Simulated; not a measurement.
# Ca3Li3Pb3, r2SCAN: a self-consistent calculation at fixed positions

Program: an electronic-structure code (development build), plane waves with its own PAW datasets. The cell is strained, with displaced atoms. It was generated, and needn't be a real material.

## Input

Lengths are in Å, energies in eV and positions fractional. Keys for the starting density, mixing and convergence are left out.

```yaml
crystal:
  lattice:
    - [2.467548, 4.241289, 0.117125]
    - [-2.526623, 4.275396, 0.2277]
    - [-0.246345, 0.443533, 11.115837]
  atoms:
    - { symbol: Ca, position: [0.047466, 0.994582, 0.322275] }
    - { symbol: Ca, position: [0.990824, 0.024732, 0.671186] }
    - { symbol: Ca, position: [0.870143, 0.082174, 0.988156] }
    - { symbol: Li, position: [0.635459, 0.714826, 0.19989] }
    - { symbol: Li, position: [0.699915, 0.618352, 0.807578] }
    - { symbol: Li, position: [0.378359, 0.345792, 0.528451] }
    - { symbol: Pb, position: [0.328282, 0.379425, 0.172304] }
    - { symbol: Pb, position: [0.369842, 0.309905, 0.835992] }
    - { symbol: Pb, position: [0.671039, 0.693711, 0.516107] }
kpoints:
  mp_grid: { grid: [4, 4, 2], shift: [0.0, 0.5, 0.5] }
magnetization:
  spin_polarized: false
scf:
  occupations: { method: fermi_dirac }
  lower_state_search: "off"
hamiltonian:
  pseudopotentials: { kind: paw }
  xc: r2scan
basis:
  ecutwfc: 500
```

## Result

- Free energy: -41847.0155 eV per cell, -4649.6684 eV per atom (its zero depends on the PAW datasets)
- Energy extrapolated to zero smearing: -41846.9585 eV per cell
- Valence electrons: 81
- k-points at the start of the run: 16
- Spin: not polarised

Electrons near each atom are the smooth valence density's integral over a sphere (radii in Å: Ca 1.40, Li 1.40, Pb 1.40). The spheres may overlap, only waves up to 11 Å⁻¹ are summed, and the values aren't ionic charges.

| Atom | Electrons |
|---|---|
| Ca 1 | 8.37 |
| Ca 2 | 8.41 |
| Ca 3 | 8.46 |
| Li 4 | 2.67 |
| Li 5 | 2.71 |
| Li 6 | 2.65 |
| Pb 7 | 12.16 |
| Pb 8 | 12.21 |
| Pb 9 | 12.16 |

Long-wave Fourier components of the smooth valence density, as its integral over the cell times exp(-iG·r), in electrons:

| h k l | d, Å | Re | Im |
|---|---|---|---|
| 0 0 1 | 11.081 | -0.29 | 1.99 |
| 0 0 2 | 5.540 | -3.54 | -1.60 |
| 0 1 0 | 4.324 | 2.32 | -9.44 |
| 1 0 0 | 4.282 | -1.57 | -1.64 |
| 1 1 0 | 4.248 | 4.42 | 9.18 |
| 0 1 1 | 4.139 | 1.75 | -15.5 |
| 1 1 1 | 4.077 | 3.25 | 15.1 |
| 1 0 1 | 3.998 | -6.58 | -8.97 |
| 1 0 -1 | 3.990 | 3.40 | -6.64 |
| 0 1 -1 | 3.925 | -4.78 | -18.4 |
| 1 1 -1 | 3.865 | 2.91 | 16.6 |
| 0 0 3 | 3.694 | -13.3 | 7.70 |
| 0 1 2 | 3.546 | 3.74 | 11.8 |
| 1 1 2 | 3.509 | -2.38 | -6.70 |

This state isn't known to be the ground state.
